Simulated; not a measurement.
# Sc5Pd4Si6, a composed functional: a self-consistent calculation at fixed positions

Program: an electronic-structure code (development build), plane waves with its own PAW datasets. The cell matches entry 7047198 of the Crystallography Open Database, at 1.032 times its volume per atom.

## Input

Lengths are in Å, energies in eV and positions fractional. Keys for the starting density, mixing and convergence are left out.

```yaml
crystal:
  lattice:
    - [-2.009606, 4.780463, 6.649835]
    - [4.019211, 0.0, 0.0]
    - [2.009606, 4.780463, -6.649835]
  atoms:
    - { symbol: Sc, position: [0.0, 0.0, 0.0] }
    - { symbol: Sc, position: [0.27248, 0.27248, 0.72752] }
    - { symbol: Sc, position: [0.72752, 0.72752, 0.27248] }
    - { symbol: Sc, position: [0.6719, 0.5, 0.6719] }
    - { symbol: Sc, position: [0.3281, 0.5, 0.3281] }
    - { symbol: Pd, position: [0.43572, 0.16844, 0.09884] }
    - { symbol: Pd, position: [0.90116, 0.16844, 0.56428] }
    - { symbol: Pd, position: [0.56428, 0.83156, 0.90116] }
    - { symbol: Pd, position: [0.09884, 0.83156, 0.43572] }
    - { symbol: Si, position: [0.72997, 0.35364, 0.02269] }
    - { symbol: Si, position: [0.97731, 0.35364, 0.27003] }
    - { symbol: Si, position: [0.27003, 0.64636, 0.97731] }
    - { symbol: Si, position: [0.02269, 0.64636, 0.72997] }
    - { symbol: Si, position: [0.41114, 0.91114, 0.58886] }
    - { symbol: Si, position: [0.58886, 0.08886, 0.41114] }
kpoints:
  mp_grid: { grid: [3, 5, 3], shift: [0.5, 0.0, 0.5] }
magnetization:
  spin_polarized: false
scf:
  occupations: { method: fermi_dirac }
  lower_state_search: "off"
hamiltonian:
  pseudopotentials: { kind: paw }
  xc: { exchange: { pbe: 0.35, slater: 0.65 }, correlation: pbe }
basis:
  ecutwfc: 420
```

## Result

- Free energy: -41548.6539 eV per cell, -2769.9103 eV per atom (its zero depends on the PAW datasets)
- Energy extrapolated to zero smearing: -41548.5726 eV per cell
- Valence electrons: 151
- k-points at the start of the run: 16
- Spin: not polarised

Electrons near each atom are the smooth valence density's integral over a sphere (radii in Å: Sc 1.40, Pd 1.40, Si 1.40). The spheres may overlap, only waves up to 11 Å⁻¹ are summed, and the values aren't ionic charges.

| Atom | Electrons |
|---|---|
| Sc 1 | 9.35 |
| Sc 2 | 9.63 |
| Sc 3 | 9.63 |
| Sc 4 | 9.58 |
| Sc 5 | 9.58 |
| Pd 6 | 17.48 |
| Pd 7 | 17.48 |
| Pd 8 | 17.48 |
| Pd 9 | 17.48 |
| Si 10 | 3.56 |
| Si 11 | 3.56 |
| Si 12 | 3.56 |
| Si 13 | 3.56 |
| Si 14 | 3.68 |
| Si 15 | 3.68 |

Long-wave Fourier components of the smooth valence density, as its integral over the cell times exp(-iG·r), in electrons:

| h k l | d, Å | Re | Im |
|---|---|---|---|
| 0 0 1 | 7.763 | -5.73 | 0.00 |
| 1 0 0 | 7.763 | -5.73 | 0.00 |
| 1 0 -1 | 6.650 | -24.2 | 0.00 |
| 1 0 1 | 4.780 | -37.4 | 0.00 |
| 1 0 -2 | 4.022 | 8.07 | 0.00 |
| 2 0 -1 | 4.022 | 8.07 | 0.00 |
| 0 0 2 | 3.882 | 13.9 | 0.00 |
| 2 0 0 | 3.882 | 13.9 | 0.00 |
| 0 1 0 | 3.847 | 15.7 | 0.00 |
| 1 -1 -1 | 3.847 | 15.7 | 0.00 |
| 0 1 1 | 3.705 | 14.9 | 0.00 |
| 1 -1 0 | 3.705 | 14.9 | 0.00 |
| 2 0 -2 | 3.325 | 2.37 | 0.00 |
| 1 -1 -2 | 3.237 | 2.66 | 0.00 |

This state isn't known to be the ground state.
